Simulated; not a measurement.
# Ti4C2Se2Br16, PBE: a self-consistent calculation at fixed positions

Program: an electronic-structure code (development build), plane waves with its own PAW datasets. The cell is a stack of two films. It was generated, and needn't be a real material.

## Input

Lengths are in Å, energies in eV and positions fractional. Keys for the starting density, mixing and convergence are left out.

```yaml
crystal:
  lattice:
    - [10.591763, 0.044253, 0.049815]
    - [-0.303775, 3.610507, 0.018967]
    - [0.080108, 0.095632, 16.978892]
  atoms:
    - { symbol: Ti, position: [0.684446, 0.600583, 0.139832] }
    - { symbol: Ti, position: [0.174237, 0.639762, 0.033798] }
    - { symbol: Ti, position: [0.974173, 0.622966, 0.132284] }
    - { symbol: Ti, position: [0.469532, 0.616136, 0.022618] }
    - { symbol: C, position: [0.591022, 0.10775, 0.090326] }
    - { symbol: C, position: [0.085965, 0.087014, 0.077365] }
    - { symbol: Se, position: [0.834838, 0.569855, 0.03028] }
    - { symbol: Se, position: [0.338014, 0.622794, 0.13863] }
    - { symbol: Br, position: [0.19047, 0.955758, 0.217055] }
    - { symbol: Br, position: [0.042059, 0.299243, 0.431627] }
    - { symbol: Br, position: [0.887105, 0.574141, 0.620638] }
    - { symbol: Br, position: [0.740371, 0.91072, 0.826974] }
    - { symbol: Br, position: [0.872948, 0.497545, 0.273639] }
    - { symbol: Br, position: [0.726051, 0.820677, 0.46288] }
    - { symbol: Br, position: [0.581267, 0.157568, 0.664104] }
    - { symbol: Br, position: [0.425413, 0.485252, 0.87186] }
    - { symbol: Br, position: [0.337061, 0.864984, 0.321232] }
    - { symbol: Br, position: [0.18254, 0.143779, 0.523832] }
    - { symbol: Br, position: [0.040104, 0.46901, 0.725554] }
    - { symbol: Br, position: [0.877842, 0.784067, 0.927952] }
    - { symbol: Br, position: [0.651103, 0.257806, 0.27417] }
    - { symbol: Br, position: [0.485705, 0.590119, 0.478992] }
    - { symbol: Br, position: [0.345793, 0.919326, 0.679002] }
    - { symbol: Br, position: [0.189524, 0.210356, 0.880654] }
kpoints:
  mp_grid: { grid: [2, 5, 1], shift: [0.0, 0.5, 0.5] }
magnetization:
  spin_polarized: false
scf:
  occupations: { method: fermi_dirac }
  lower_state_search: "off"
hamiltonian:
  pseudopotentials: { kind: paw }
  xc: pbe
basis:
  ecutwfc: 420
```

## Result

- Free energy: -65962.0279 eV per cell, -2748.4178 eV per atom (its zero depends on the PAW datasets)
- Energy extrapolated to zero smearing: -65961.7542 eV per cell
- Valence electrons: 200
- k-points at the start of the run: 6
- Spin: not polarised

Electrons near each atom are the smooth valence density's integral over a sphere (radii in Å: Ti 1.40, C 1.06, Se 1.40, Br 1.40). The spheres may overlap, only waves up to 11 Å⁻¹ are summed, and the values aren't ionic charges.

| Atom | Electrons |
|---|---|
| Ti 1 | 10.87 |
| Ti 2 | 10.91 |
| Ti 3 | 11.02 |
| Ti 4 | 10.67 |
| C 5 | 3.42 |
| C 6 | 3.59 |
| Se 7 | 15.82 |
| Se 8 | 15.13 |
| Br 9 | 6.14 |
| Br 10 | 6.04 |
| Br 11 | 5.88 |
| Br 12 | 6.05 |
| Br 13 | 6.10 |
| Br 14 | 5.85 |
| Br 15 | 5.83 |
| Br 16 | 6.01 |
| Br 17 | 5.99 |
| Br 18 | 6.01 |
| Br 19 | 5.90 |
| Br 20 | 6.72 |
| Br 21 | 6.09 |
| Br 22 | 5.83 |
| Br 23 | 5.85 |
| Br 24 | 5.99 |

Long-wave Fourier components of the smooth valence density, as its integral over the cell times exp(-iG·r), in electrons:

| h k l | d, Å | Re | Im |
|---|---|---|---|
| 0 0 1 | 16.977 | 47.5 | -29.4 |
| 1 0 0 | 10.558 | 4.39 | -0.80 |
| 1 0 1 | 9.007 | 3.22 | 0.37 |
| 1 0 -1 | 8.924 | 4.54 | 0.20 |
| 0 0 2 | 8.489 | 20.8 | -39.1 |
| 1 0 2 | 6.649 | 2.22 | 0.54 |
| 1 0 -2 | 6.582 | 6.41 | 2.38 |
| 0 0 3 | 5.659 | -3.87 | -25.5 |
| 2 0 0 | 5.279 | -9.97 | 12.3 |
| 2 0 1 | 5.056 | -6.72 | 22.2 |
| 2 0 -1 | 5.026 | -8.21 | 4.11 |
| 1 0 3 | 5.009 | 2.11 | 3.40 |
| 1 0 -3 | 4.966 | 3.59 | 7.00 |
| 2 0 2 | 4.504 | 6.61 | 0.47 |

This state isn't known to be the ground state.
